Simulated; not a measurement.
# O12W2In4Ni2F, r2SCAN: a self-consistent calculation at fixed positions

Program: an electronic-structure code (development build), plane waves with its own PAW datasets. The cell is a crystal's, with a point defect. It was generated, and needn't be a real material.

## Input

Lengths are in Å, energies in eV and positions fractional. Keys for the starting density, mixing and convergence are left out.

```yaml
crystal:
  lattice:
    - [-2.723781, 8.171878, 3.884019]
    - [5.438206, -0.000636, -0.00523]
    - [2.722509, 2.726916, -3.891141]
  atoms:
    - { symbol: O, position: [0.115985, 0.292206, 0.105942], spin: 0.0 }
    - { symbol: O, position: [0.624298, 0.2797, 0.643015], spin: 0.0 }
    - { symbol: O, position: [0.139796, 0.760497, 0.147953], spin: 0.0 }
    - { symbol: O, position: [0.64547, 0.764218, 0.647332], spin: 0.0 }
    - { symbol: O, position: [0.3755, 0.692708, 0.393714], spin: 0.0 }
    - { symbol: O, position: [0.891781, 0.714738, 0.900288], spin: 0.0 }
    - { symbol: O, position: [0.352664, 0.240594, 0.357736], spin: 0.0 }
    - { symbol: O, position: [0.853837, 0.256661, 0.839335], spin: 0.0 }
    - { symbol: O, position: [0.139535, 0.249976, 0.614903], spin: 0.0 }
    - { symbol: O, position: [0.622635, 0.224111, 0.145694], spin: 0.0 }
    - { symbol: O, position: [0.366022, 0.759791, 0.862282], spin: 0.0 }
    - { symbol: O, position: [0.881533, 0.744642, 0.372838], spin: 0.0 }
    - { symbol: W, position: [0.251215, 0.493674, 0.263969], spin: 1.0 }
    - { symbol: W, position: [0.750136, 0.499403, 0.766315], spin: -1.0 }
    - { symbol: In, position: [0.369733, 0.218567, 0.884488], spin: 0.0 }
    - { symbol: In, position: [0.868696, 0.25919, 0.382958], spin: 0.0 }
    - { symbol: In, position: [0.125668, 0.729457, 0.632171], spin: 0.0 }
    - { symbol: In, position: [0.623553, 0.739228, 0.121102], spin: 0.0 }
    - { symbol: Ni, position: [0.001243, 0.984647, 0.01392], spin: 2.0 }
    - { symbol: Ni, position: [0.504487, 0.01357, 0.490692], spin: -2.0 }
    - { symbol: F, position: [0.49334, 0.982546, 0.177727], spin: 0.0 }
kpoints:
  mp_grid: { grid: [2, 4, 4], shift: [0.5, 0.0, 0.5] }
magnetization:
  spin_polarized: true
scf:
  occupations: { method: gaussian, width: 0.0548 }
hamiltonian:
  pseudopotentials: { kind: paw }
  xc: r2scan
total_charge: -1
basis:
  ecutwfc: 500
```

## Result

- Free energy: -62536.8223 eV per cell, -2977.9439 eV per atom (its zero depends on the PAW datasets)
- Energy extrapolated to zero smearing: -62536.8173 eV per cell
- Valence electrons: 196
- k-points at the start of the run: 16
- Spin: collinear
- Total spin moment of the cell: about 0.1 μB

Electrons near each atom are the smooth valence density's integral over a sphere (radii in Å: O 0.95, W 1.40, In 1.40, Ni 1.38, F 0.96). The spheres may overlap, only waves up to 11 Å⁻¹ are summed, and the values aren't ionic charges. The spin moments are the program's own, from other spheres that don't overlap.

| Atom | Electrons | Spin moment, μB |
|---|---|---|
| O 1 | 5.78 | 0.04 |
| O 2 | 5.85 | -0.05 |
| O 3 | 5.82 | 0.06 |
| O 4 | 5.83 | -0.05 |
| O 5 | 6.04 | -0.01 |
| O 6 | 5.80 | 0.06 |
| O 7 | 5.89 | -0.04 |
| O 8 | 5.89 | 0.03 |
| O 9 | 5.85 | 0.03 |
| O 10 | 5.98 | -0.02 |
| O 11 | 5.75 | -0.05 |
| O 12 | 5.75 | 0.05 |
| W 13 | 14.54 | 0.01 |
| W 14 | 14.20 | 0.01 |
| In 15 | 11.41 | 0.00 |
| In 16 | 11.27 | 0.01 |
| In 17 | 11.22 | 0.01 |
| In 18 | 11.43 | 0.00 |
| Ni 19 | 18.21 | 1.60 |
| Ni 20 | 18.57 | -1.54 |
| F 21 | 7.17 | 0.00 |

Long-wave Fourier components of the smooth valence density, as its integral over the cell times exp(-iG·r), in electrons:

| h k l | d, Å | Re | Im |
|---|---|---|---|
| 1 0 0 | 8.919 | -6.15 | -0.93 |
| 0 0 1 | 4.683 | 2.87 | -6.75 |
| 0 1 1 | 4.647 | 5.38 | -2.20 |
| 1 -1 0 | 4.643 | -9.46 | -3.78 |
| 1 0 1 | 4.465 | 5.99 | 5.76 |
| 1 -1 -1 | 4.460 | 6.33 | -6.59 |
| 2 0 0 | 4.459 | 11.4 | -0.61 |
| 0 1 0 | 4.452 | 12.9 | 0.46 |
| 1 0 -1 | 3.887 | 29.6 | -4.01 |
| 2 -1 0 | 3.850 | 36.7 | -3.85 |
| 1 1 1 | 3.849 | 28.0 | 1.27 |
| 2 -1 -1 | 3.550 | 5.00 | 7.95 |
| 1 1 0 | 3.543 | -8.38 | 2.44 |
| 2 0 1 | 3.539 | 4.86 | -8.98 |

This state isn't known to be the ground state.
